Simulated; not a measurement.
# Sn2S4, PBE with spin-orbit coupling: a self-consistent calculation at fixed positions

Program: an electronic-structure code (development build), plane waves with its own PAW datasets. The cell is strained, with displaced atoms. It was generated, and needn't be a real material.

## Input

Lengths are in Å, energies in eV and positions fractional. Keys for the starting density, mixing and convergence are left out.

```yaml
crystal:
  lattice:
    - [5.294827, 3.146653, 0.035291]
    - [-1.719277, 3.067558, 0.041143]
    - [-0.004728, 0.074045, 5.64633]
  atoms:
    - { symbol: Sn, position: [0.006424, 0.988698, 0.004902] }
    - { symbol: Sn, position: [0.500544, 0.469245, 0.975083] }
    - { symbol: S, position: [0.176552, 0.476419, 0.254209] }
    - { symbol: S, position: [0.643388, 0.011992, 0.226554] }
    - { symbol: S, position: [0.348921, 0.994631, 0.731989] }
    - { symbol: S, position: [0.83433, 0.502696, 0.770927] }
kpoints:
  mp_grid: { grid: [3, 5, 3], shift: [0.0, 0.5, 0.0] }
magnetization:
  noncollinear: true
  spin_orbit: true
scf:
  occupations: { method: fermi_dirac }
hamiltonian:
  pseudopotentials: { kind: paw_fr }
  xc: pbe
basis:
  ecutwfc: 420
```

## Result

- Free energy: -15661.6983 eV per cell, -2610.2831 eV per atom (its zero depends on the PAW datasets)
- Energy extrapolated to zero smearing: -15661.6982 eV per cell
- Valence electrons: 52
- k-points at the start of the run: 23
- Spin: spinor wavefunctions, with every site's spin moment under 0.01 μB

Electrons near each atom are the smooth valence density's integral over a sphere (radii in Å: Sn 1.40, S 1.32). The spheres may overlap, only waves up to 11 Å⁻¹ are summed, and the values aren't ionic charges.

| Atom | Electrons |
|---|---|
| Sn 1 | 12.44 |
| Sn 2 | 12.68 |
| S 3 | 5.41 |
| S 4 | 5.52 |
| S 5 | 5.45 |
| S 6 | 5.55 |

Long-wave Fourier components of the smooth valence density, as its integral over the cell times exp(-iG·r), in electrons:

| h k l | d, Å | Re | Im |
|---|---|---|---|
| 1 0 0 | 6.157 | -1.28 | -0.71 |
| 0 0 1 | 5.645 | 23.6 | 1.38 |
| 1 0 1 | 4.184 | -0.46 | -0.54 |
| 1 0 -1 | 4.138 | 0.85 | 2.46 |
| 0 1 0 | 3.515 | 0.18 | -1.69 |
| 1 1 0 | 3.086 | 10.3 | 1.70 |
| 2 0 0 | 3.079 | 12.0 | -0.59 |
| 1 -1 0 | 3.020 | 10.4 | -2.45 |
| 0 1 1 | 3.015 | -0.45 | -2.48 |
| 0 1 -1 | 2.953 | 0.48 | 0.47 |
| 0 0 2 | 2.822 | 6.00 | 1.41 |
| 1 1 1 | 2.738 | 21.7 | 2.85 |
| 2 0 1 | 2.715 | 6.66 | 0.07 |
| 2 0 -1 | 2.690 | 22.2 | -1.86 |

This state isn't known to be the ground state.
